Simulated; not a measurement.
# B2Ru3Er, PBE: a self-consistent calculation at fixed positions

Program: an electronic-structure code (development build), plane waves with its own PAW datasets. The cell matches entry 1510672 of the Crystallography Open Database, at 0.996 times its volume per atom.

## Input

Lengths are in Å, energies in eV and positions fractional. Keys for the starting density, mixing and convergence are left out.

```yaml
crystal:
  lattice:
    - [2.729505, 4.72764, 0.0]
    - [-2.729505, 4.72764, 0.0]
    - [0.0, 0.0, 3.012591]
  atoms:
    - { symbol: B, position: [0.3333, 0.3334, 0.0] }
    - { symbol: B, position: [0.6666, 0.6667, 0.0] }
    - { symbol: Ru, position: [0.5, 0.5, 0.5] }
    - { symbol: Ru, position: [0.5, 0.0, 0.5] }
    - { symbol: Ru, position: [0.0, 0.5, 0.5] }
    - { symbol: Er, position: [0.0, 0.0, 0.0] }
kpoints:
  mp_grid: { grid: [4, 4, 6], shift: [0.0, 0.0, 0.5] }
magnetization:
  spin_polarized: false
scf:
  occupations: { method: fermi_dirac }
  lower_state_search: "off"
hamiltonian:
  pseudopotentials: { kind: paw }
  xc: pbe
basis:
  ecutwfc: 420
```

## Result

- Free energy: -30036.3545 eV per cell, -5006.0591 eV per atom (its zero depends on the PAW datasets)
- Energy extrapolated to zero smearing: -30036.0565 eV per cell
- Valence electrons: 76
- k-points at the start of the run: 21
- Spin: not polarised

Electrons near each atom are the smooth valence density's integral over a sphere (radii in Å: B 1.15, Ru 1.40, Er 1.40). The spheres may overlap, only waves up to 11 Å⁻¹ are summed, and the values aren't ionic charges.

| Atom | Electrons |
|---|---|
| B 1 | 3.21 |
| B 2 | 3.21 |
| Ru 3 | 15.54 |
| Ru 4 | 15.54 |
| Ru 5 | 15.54 |
| Er 6 | 20.10 |

Long-wave Fourier components of the smooth valence density, as its integral over the cell times exp(-iG·r), in electrons:

| h k l | d, Å | Re | Im |
|---|---|---|---|
| 0 1 0 | 4.728 | 3.07 | 0.00 |
| 1 0 0 | 4.728 | 3.07 | 0.00 |
| 1 1 0 | 4.728 | 3.07 | 0.00 |
| 0 0 1 | 3.013 | -11.7 | 0.00 |
| 1 -1 0 | 2.729 | 6.99 | 0.00 |
| 1 2 0 | 2.729 | 6.99 | 0.00 |
| 2 1 0 | 2.729 | 6.99 | 0.00 |
| 0 1 1 | 2.541 | 19.9 | 0.00 |
| 0 1 -1 | 2.541 | 19.9 | 0.00 |
| 1 0 1 | 2.541 | 19.9 | 0.00 |
| 1 0 -1 | 2.541 | 19.9 | 0.00 |
| 1 1 1 | 2.541 | 19.9 | 0.00 |
| 1 1 -1 | 2.541 | 19.9 | 0.00 |
| 0 2 0 | 2.364 | 33.3 | 0.00 |

This state isn't known to be the ground state.
